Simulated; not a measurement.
# InSiTe3, a composed functional: a self-consistent calculation at fixed positions

Program: an electronic-structure code (development build), plane waves with its own PAW datasets. The cell is a known structure type with other elements put in, at an estimated volume, with no exact symmetry. It was generated, and needn't be a real material.

## Input

Lengths are in Å, energies in eV and positions fractional. Keys for the starting density, mixing and convergence are left out.

```yaml
crystal:
  lattice:
    - [3.5666759, 6.13940255, 0.08106834]
    - [-3.4227974, 6.05633436, 0.08298469]
    - [-0.00193346, 0.09550991, 7.2069217]
  atoms:
    - { symbol: In, position: [0.333242, 0.332946, 0.507151] }
    - { symbol: Si, position: [0.997717, 0.008028, 0.346641] }
    - { symbol: Te, position: [0.000286, 0.64986, 0.227669] }
    - { symbol: Te, position: [0.3382, 0.006727, 0.234048] }
    - { symbol: Te, position: [0.659533, 0.339844, 0.233668] }
kpoints:
  mp_grid: { grid: [3, 3, 3], shift: [0.5, 0.5, 0.5] }
magnetization:
  spin_polarized: false
scf:
  occupations: { method: gaussian, width: 0.091 }
  lower_state_search: "off"
hamiltonian:
  pseudopotentials: { kind: paw }
  xc: { exchange: { rpw86: 0.22, b88: 0.78 }, correlation: pbe }
basis:
  ecutwfc: 420
```

## Result

- Free energy: -27286.4353 eV per cell, -5457.2871 eV per atom (its zero depends on the PAW datasets)
- Energy extrapolated to zero smearing: -27286.4172 eV per cell
- Valence electrons: 65
- k-points at the start of the run: 14
- Spin: not polarised

Electrons near each atom are the smooth valence density's integral over a sphere (radii in Å: In 1.40, Si 1.40, Te 1.40). The spheres may overlap, only waves up to 11 Å⁻¹ are summed, and the values aren't ionic charges.

| Atom | Electrons |
|---|---|
| In 1 | 11.33 |
| Si 2 | 3.14 |
| Te 3 | 13.99 |
| Te 4 | 14.03 |
| Te 5 | 14.06 |

Long-wave Fourier components of the smooth valence density, as the integral over the cell of the density times exp(-iG·r), in electrons:

| h k l | d, Å | Re | Im |
|---|---|---|---|
| 0 0 1 | 7.205 | -8.39 | -44.9 |
| 1 0 0 | 6.125 | -3.58 | -9.66 |
| 1 1 0 | 6.095 | -4.79 | 9.27 |
| 0 1 0 | 6.002 | -4.41 | -10.7 |
| 1 1 1 | 4.716 | 2.70 | -8.54 |
| 1 0 1 | 4.696 | 4.53 | 7.39 |
| 0 1 1 | 4.643 | 2.61 | 8.41 |
| 1 0 -1 | 4.638 | 3.87 | 9.85 |
| 1 1 -1 | 4.593 | 4.07 | -7.86 |
| 0 1 -1 | 4.580 | 4.01 | 9.50 |
| 0 0 2 | 3.603 | -23.5 | -6.50 |
| 2 1 0 | 3.549 | -6.27 | 27.4 |
| 1 -1 0 | 3.494 | -5.93 | -27.3 |
| 1 2 0 | 3.477 | -5.17 | -27.5 |

This state isn't known to be the ground state.
